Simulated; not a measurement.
# Zr2Ir4, r2SCAN: a self-consistent calculation at fixed positions

Program: an electronic-structure code (development build), plane waves with its own PAW datasets. The cell is strained, with displaced atoms. It was generated, and needn't be a real material.

## Input

Lengths are in Å, energies in eV and positions fractional. Keys for the starting density, mixing and convergence are left out.

```yaml
crystal:
  lattice:
    - [-0.015694, 3.576801, 3.574006]
    - [3.639813, -0.055858, 3.61417]
    - [3.583932, 3.561085, 2.2e-05]
  atoms:
    - { symbol: Zr, position: [0.994266, 0.996602, 0.009397] }
    - { symbol: Zr, position: [0.249513, 0.255782, 0.248817] }
    - { symbol: Ir, position: [0.621209, 0.621946, 0.622331] }
    - { symbol: Ir, position: [0.108366, 0.633434, 0.632545] }
    - { symbol: Ir, position: [0.627318, 0.613464, 0.111037] }
    - { symbol: Ir, position: [0.615715, 0.127546, 0.641704] }
kpoints:
  mp_grid: { grid: [4, 4, 4], shift: [0.5, 0.5, 0.0] }
magnetization:
  spin_polarized: false
scf:
  occupations: { method: fermi_dirac }
  lower_state_search: "off"
hamiltonian:
  pseudopotentials: { kind: paw }
  xc: r2scan
basis:
  ecutwfc: 500
```

## Result

- Free energy: -56188.8379 eV per cell, -9364.8063 eV per atom (its zero depends on the PAW datasets)
- Energy extrapolated to zero smearing: -56188.7585 eV per cell
- Valence electrons: 92
- k-points at the start of the run: 32
- Spin: not polarised

Electrons near each atom are the smooth valence density's integral over a sphere (radii in Å: Zr 1.40, Ir 1.40). The spheres may overlap, only waves up to 11 Å⁻¹ are summed, and the values aren't ionic charges.

| Atom | Electrons |
|---|---|
| Zr 1 | 10.11 |
| Zr 2 | 10.11 |
| Ir 3 | 16.57 |
| Ir 4 | 16.56 |
| Ir 5 | 16.58 |
| Ir 6 | 16.51 |

Long-wave Fourier components of the smooth valence density, as its integral over the cell times exp(-iG·r), in electrons:

| h k l | d, Å | Re | Im |
|---|---|---|---|
| 0 1 0 | 4.219 | -10.8 | 9.69 |
| 1 0 0 | 4.157 | -9.67 | 10.6 |
| 0 0 1 | 4.133 | -7.89 | 11.5 |
| 1 1 1 | 4.133 | -9.42 | -10.1 |
| 0 1 1 | 3.619 | -1.21 | -0.23 |
| 1 0 1 | 3.596 | -1.60 | -0.27 |
| 1 1 0 | 3.594 | 0.07 | 0.67 |
| 1 -1 0 | 2.576 | 9.62 | -2.41 |
| 1 2 1 | 2.564 | 9.27 | 1.20 |
| 0 1 -1 | 2.556 | 9.42 | -0.49 |
| 1 0 -1 | 2.536 | 9.28 | 1.42 |
| 2 1 1 | 2.528 | 9.23 | -0.50 |
| 1 1 2 | 2.526 | 9.36 | -4.67 |
| 0 2 1 | 2.200 | 15.8 | 11.0 |

This state isn't known to be the ground state.
